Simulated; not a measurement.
# NCl5Cu, r2SCAN: a self-consistent calculation at fixed positions

Program: an electronic-structure code (development build), plane waves with its own PAW datasets. The cell is a known structure type with other elements put in, at an estimated volume. It was generated, and needn't be a real material.

## Input

Lengths are in Å, energies in eV and positions fractional. Keys for the starting density, mixing and convergence are left out.

```yaml
crystal:
  lattice:
    - [6.77215, 0.0, 0.0]
    - [0.039329, 6.090654, 0.0]
    - [-0.691405, -1.366736, 4.268241]
  atoms:
    - { symbol: "N", position: [0.0, 0.0, 0.0] }
    - { symbol: Cl, position: [0.1389, 0.2717, 0.8031] }
    - { symbol: Cl, position: [0.8611, 0.7283, 0.1969] }
    - { symbol: Cl, position: [0.5, 0.5, 0.5] }
    - { symbol: Cl, position: [0.686, 0.1416, 0.8871] }
    - { symbol: Cl, position: [0.314, 0.8584, 0.1129] }
    - { symbol: Cu, position: [0.5, 0.5, 0.0] }
kpoints:
  mp_grid: { grid: [3, 3, 4], shift: [0.0, 0.0, 0.5] }
magnetization:
  spin_polarized: false
scf:
  occupations: { method: gaussian, width: 0.0866 }
  lower_state_search: "off"
hamiltonian:
  pseudopotentials: { kind: paw }
  xc: r2scan
basis:
  ecutwfc: 500
```

## Result

- Free energy: -12429.1531 eV per cell, -1775.5933 eV per atom (its zero depends on the PAW datasets)
- Energy extrapolated to zero smearing: -12429.1391 eV per cell
- Valence electrons: 59
- k-points at the start of the run: 18
- Spin: not polarised

Electrons near each atom are the smooth valence density's integral over a sphere (radii in Å: N 1.02, Cl 1.28, Cu 1.40). The spheres may overlap, only waves up to 11 Å⁻¹ are summed, and the values aren't ionic charges.

| Atom | Electrons |
|---|---|
| N 1 | 4.02 |
| Cl 2 | 5.96 |
| Cl 3 | 5.96 |
| Cl 4 | 6.20 |
| Cl 5 | 6.00 |
| Cl 6 | 6.00 |
| Cu 7 | 18.26 |

Long-wave Fourier components of the smooth valence density, as its integral over the cell times exp(-iG·r), in electrons:

| h k l | d, Å | Re | Im |
|---|---|---|---|
| 1 0 0 | 6.687 | -16.2 | 0.00 |
| 0 1 0 | 5.801 | -13.1 | 0.00 |
| 1 -1 0 | 4.476 | 22.4 | 0.00 |
| 1 1 0 | 4.293 | 21.3 | 0.00 |
| 0 0 1 | 4.268 | 25.7 | 0.00 |
| 0 1 -1 | 4.083 | -17.0 | 0.00 |
| 1 0 -1 | 3.887 | -9.44 | 0.00 |
| 1 1 -1 | 3.690 | 15.8 | 0.00 |
| 1 0 1 | 3.365 | -7.43 | 0.00 |
| 2 0 0 | 3.344 | 15.5 | 0.00 |
| 1 -1 1 | 3.311 | 3.62 | 0.00 |
| 0 1 1 | 3.026 | 4.96 | 0.00 |
| 2 -1 0 | 2.951 | -7.18 | 0.00 |
| 1 -1 -1 | 2.906 | 16.1 | 0.00 |

This state isn't known to be the ground state.
